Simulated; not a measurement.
# Be2K2F8Pb, a composed functional: a self-consistent calculation at fixed positions

Program: an electronic-structure code (development build), plane waves with its own PAW datasets. The cell is disordered. It was generated, and needn't be a real material.

## Input

Lengths are in Å, energies in eV and positions fractional. Keys for the starting density, mixing and convergence are left out.

```yaml
crystal:
  lattice:
    - [6.017094, 0.456832, 0.387981]
    - [-0.392618, 6.189064, -0.251831]
    - [0.177182, 0.47871, 4.982552]
  atoms:
    - { symbol: Be, position: [0.737291, 0.302151, 0.651377] }
    - { symbol: Be, position: [0.316608, 0.900532, 0.504368] }
    - { symbol: K, position: [0.487985, 0.593442, 0.036856] }
    - { symbol: K, position: [0.998091, 0.234129, 0.123434] }
    - { symbol: F, position: [0.444016, 0.409366, 0.54559] }
    - { symbol: F, position: [0.691112, 0.955813, 0.411566] }
    - { symbol: Pb, position: [7.6e-05, 0.754637, 0.859172] }
    - { symbol: F, position: [0.986955, 0.843221, 0.401716] }
    - { symbol: F, position: [0.477005, 0.19637, 0.322562] }
    - { symbol: F, position: [0.182148, 0.602377, 0.477825] }
    - { symbol: F, position: [0.36164, 0.045908, 0.844906] }
    - { symbol: F, position: [0.65655, 0.963626, 0.761685] }
    - { symbol: F, position: [0.579019, 0.16303, 0.988166] }
kpoints:
  mp_grid: { grid: [3, 3, 4], shift: [0.0, 0.0, 0.5] }
magnetization:
  spin_polarized: false
scf:
  occupations: { method: fermi_dirac }
  lower_state_search: "off"
hamiltonian:
  pseudopotentials: { kind: paw }
  xc: { exchange: r2scan, correlation: pbe }
basis:
  ecutwfc: 500
```

## Result

- Free energy: -21653.7355 eV per cell, -1665.6720 eV per atom (its zero depends on the PAW datasets)
- Energy extrapolated to zero smearing: -21653.6573 eV per cell
- Valence electrons: 92
- k-points at the start of the run: 18
- Spin: not polarised

Electrons near each atom are the smooth valence density's integral over a sphere (radii in Å: Be 1.31, K 1.40, F 0.96, Pb 1.40). The spheres may overlap, only waves up to 11 Å⁻¹ are summed, and the values aren't ionic charges.

| Atom | Electrons |
|---|---|
| Be 1 | 1.31 |
| Be 2 | 1.23 |
| K 3 | 7.87 |
| K 4 | 7.87 |
| F 5 | 6.70 |
| F 6 | 6.70 |
| Pb 7 | 11.86 |
| F 8 | 6.74 |
| F 9 | 6.66 |
| F 10 | 6.74 |
| F 11 | 6.71 |
| F 12 | 6.72 |
| F 13 | 6.71 |

Long-wave Fourier components of the smooth valence density, as its integral over the cell times exp(-iG·r), in electrons:

| h k l | d, Å | Re | Im |
|---|---|---|---|
| 0 1 0 | 6.198 | 13.0 | 3.20 |
| 1 0 0 | 6.013 | -8.60 | 0.75 |
| 0 0 1 | 4.974 | 1.00 | 3.03 |
| 1 1 0 | 4.325 | -0.96 | 33.5 |
| 1 -1 0 | 4.306 | -2.79 | -6.44 |
| 1 0 1 | 4.049 | -0.23 | 1.56 |
| 0 1 1 | 3.981 | -6.13 | -0.81 |
| 0 1 -1 | 3.784 | 12.7 | -8.63 |
| 1 0 -1 | 3.647 | -1.19 | 4.80 |
| 1 1 1 | 3.462 | -3.86 | -23.0 |
| 1 -1 1 | 3.322 | 3.16 | -7.88 |
| 1 -1 -1 | 3.193 | -9.82 | 0.88 |
| 0 2 0 | 3.099 | -1.57 | -5.74 |
| 1 1 -1 | 3.096 | 1.11 | -11.0 |

This state isn't known to be the ground state.
